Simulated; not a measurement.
# O6W2, r2SCANh: a self-consistent calculation at fixed positions

Program: an electronic-structure code (development build), plane waves with its own PAW datasets. The cell is strained, with displaced atoms. It was generated, and needn't be a real material.

## Input

Lengths are in Å, energies in eV and positions fractional. Keys for the starting density, mixing and convergence are left out.

```yaml
crystal:
  lattice:
    - [5.6437729, 0.01050616, -0.01459687]
    - [0.01050616, 5.6605696, -0.01594621]
    - [-0.00983542, -0.01074461, 3.81215474]
  atoms:
    - { symbol: O, position: [0.24859807, 0.25474245, 0.47179595] }
    - { symbol: O, position: [0.75288764, 0.73059407, 0.51017173] }
    - { symbol: W, position: [0.23655486, 0.2495162, 0.93259335] }
    - { symbol: W, position: [0.75511635, 0.75269626, 0.06755115] }
    - { symbol: O, position: [0.00700232, 0.99740211, 0.98732912] }
    - { symbol: O, position: [0.49483512, 0.00534495, 0.00966847] }
    - { symbol: O, position: [0.49600297, 0.49225591, 0.00490972] }
    - { symbol: O, position: [0.00191753, 0.49955028, 0.00918481] }
kpoints:
  mp_grid: { grid: [2, 2, 3], shift: [0, 0, 0] }
magnetization:
  spin_polarized: false
scf:
  occupations: { method: fermi_dirac }
hamiltonian:
  pseudopotentials: { kind: paw }
  xc: r2scanh
basis:
  ecutwfc: 500
```

## Result

The hybrid ran on the mesh above. Its free energy and density were then corrected to a 3×3×5 mesh, by adding the change that an r2SCAN run showed between the two meshes.

- Free energy: -24202.1482 eV per cell, -3025.2685 eV per atom (its zero depends on the PAW datasets)
- Valence electrons: 64
- k-points at the start of the run: 8
- Spin: not polarised

Electrons near each atom are the smooth valence density's integral over a sphere (radii in Å: O 0.95, W 1.40). The spheres may overlap, only waves up to 11 Å⁻¹ are summed, and the values aren't ionic charges.

| Atom | Electrons |
|---|---|
| O 1 | 5.86 |
| O 2 | 5.90 |
| W 3 | 13.06 |
| W 4 | 12.99 |
| O 5 | 5.74 |
| O 6 | 5.68 |
| O 7 | 5.66 |
| O 8 | 5.74 |

Long-wave Fourier components of the smooth valence density, as the integral over the cell of the density times exp(-iG·r), in electrons:

| h k l | d, Å | Re | Im |
|---|---|---|---|
| 0 1 0 | 5.660 | -0.66 | -0.47 |
| 1 0 0 | 5.644 | 1.34 | -0.65 |
| 1 1 0 | 4.004 | -28.1 | -0.48 |
| 1 -1 0 | 3.989 | 28.0 | -0.62 |
| 0 0 1 | 3.812 | 26.0 | -0.94 |
| 0 1 -1 | 3.170 | -4.24 | -0.78 |
| 1 0 -1 | 3.167 | -4.42 | -1.22 |
| 0 1 1 | 3.154 | 5.85 | 0.12 |
| 1 0 1 | 3.151 | 5.68 | 0.14 |
| 0 2 0 | 2.830 | -4.35 | -0.30 |
| 2 0 0 | 2.822 | -4.35 | -0.60 |
| 1 1 -1 | 2.772 | -3.62 | -0.86 |
| 1 -1 1 | 2.756 | 2.99 | 0.45 |
| 1 -1 -1 | 2.756 | 3.38 | 0.06 |

This state isn't known to be the ground state.
